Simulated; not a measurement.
# F6NaBiCs2, a composed functional: a self-consistent calculation at fixed positions

Program: an electronic-structure code (development build), plane waves with its own PAW datasets. The cell is strained, with displaced atoms. It was generated, and needn't be a real material.

## Input

Lengths are in Å, energies in eV and positions fractional. Keys for the starting density, mixing and convergence are left out.

```yaml
crystal:
  lattice:
    - [-0.013459, 4.475301, 4.491709]
    - [4.496149, -0.013529, 4.491779]
    - [4.481088, 4.46031, 0.001531]
  atoms:
    - { symbol: F, position: [0.761678, 0.234391, 0.223602] }
    - { symbol: F, position: [0.216665, 0.747775, 0.256594] }
    - { symbol: F, position: [0.228377, 0.75955, 0.749207] }
    - { symbol: F, position: [0.749436, 0.238799, 0.779308] }
    - { symbol: F, position: [0.230756, 0.261568, 0.753173] }
    - { symbol: F, position: [0.774563, 0.760497, 0.231152] }
    - { symbol: Na, position: [0.511487, 0.509859, 0.505306] }
    - { symbol: Bi, position: [0.990342, 0.017681, 0.002075] }
    - { symbol: Cs, position: [0.261262, 0.239273, 0.238393] }
    - { symbol: Cs, position: [0.749447, 0.736724, 0.759201] }
kpoints:
  mp_grid: { grid: [4, 4, 4], shift: [0.0, 0.0, 0.0] }
magnetization:
  spin_polarized: false
scf:
  occupations: { method: fermi_dirac }
  lower_state_search: "off"
hamiltonian:
  pseudopotentials: { kind: paw }
  xc: { exchange: { b88: 0.5, pbe: 0.5 }, correlation: pbe }
basis:
  ecutwfc: 420
```

## Result

- Free energy: -30133.8371 eV per cell, -3013.3837 eV per atom (its zero depends on the PAW datasets)
- Energy extrapolated to zero smearing: -30133.8371 eV per cell
- Valence electrons: 84
- k-points at the start of the run: 36
- Spin: not polarised

Electrons near each atom are the smooth valence density's integral over a sphere (radii in Å: F 0.96, Na 1.40, Bi 1.40, Cs 1.40). The spheres may overlap, only waves up to 11 Å⁻¹ are summed, and the values aren't ionic charges.

| Atom | Electrons |
|---|---|
| F 1 | 6.78 |
| F 2 | 6.72 |
| F 3 | 6.71 |
| F 4 | 6.75 |
| F 5 | 6.72 |
| F 6 | 6.74 |
| Na 7 | 8.36 |
| Bi 8 | 13.11 |
| Cs 9 | 6.72 |
| Cs 10 | 6.72 |

Long-wave Fourier components of the smooth valence density, as its integral over the cell times exp(-iG·r), in electrons:

| h k l | d, Å | Re | Im |
|---|---|---|---|
| 0 1 0 | 5.192 | 4.86 | -0.64 |
| 1 0 0 | 5.192 | 7.75 | 1.25 |
| 1 1 1 | 5.171 | 6.97 | 0.73 |
| 0 0 1 | 5.169 | 7.30 | 0.25 |
| 0 1 1 | 4.495 | 20.6 | -5.38 |
| 1 1 0 | 4.491 | 20.4 | 1.64 |
| 1 0 1 | 4.474 | 20.5 | 1.97 |
| 1 -1 0 | 3.181 | 10.5 | 0.31 |
| 1 2 1 | 3.178 | 10.3 | -1.80 |
| 1 0 -1 | 3.177 | 10.6 | 3.87 |
| 2 1 1 | 3.170 | 10.7 | -0.63 |
| 0 1 -1 | 3.169 | 10.6 | -1.73 |
| 1 1 2 | 3.161 | 10.8 | -3.08 |
| 0 2 1 | 2.714 | -3.05 | -0.90 |

This state isn't known to be the ground state.
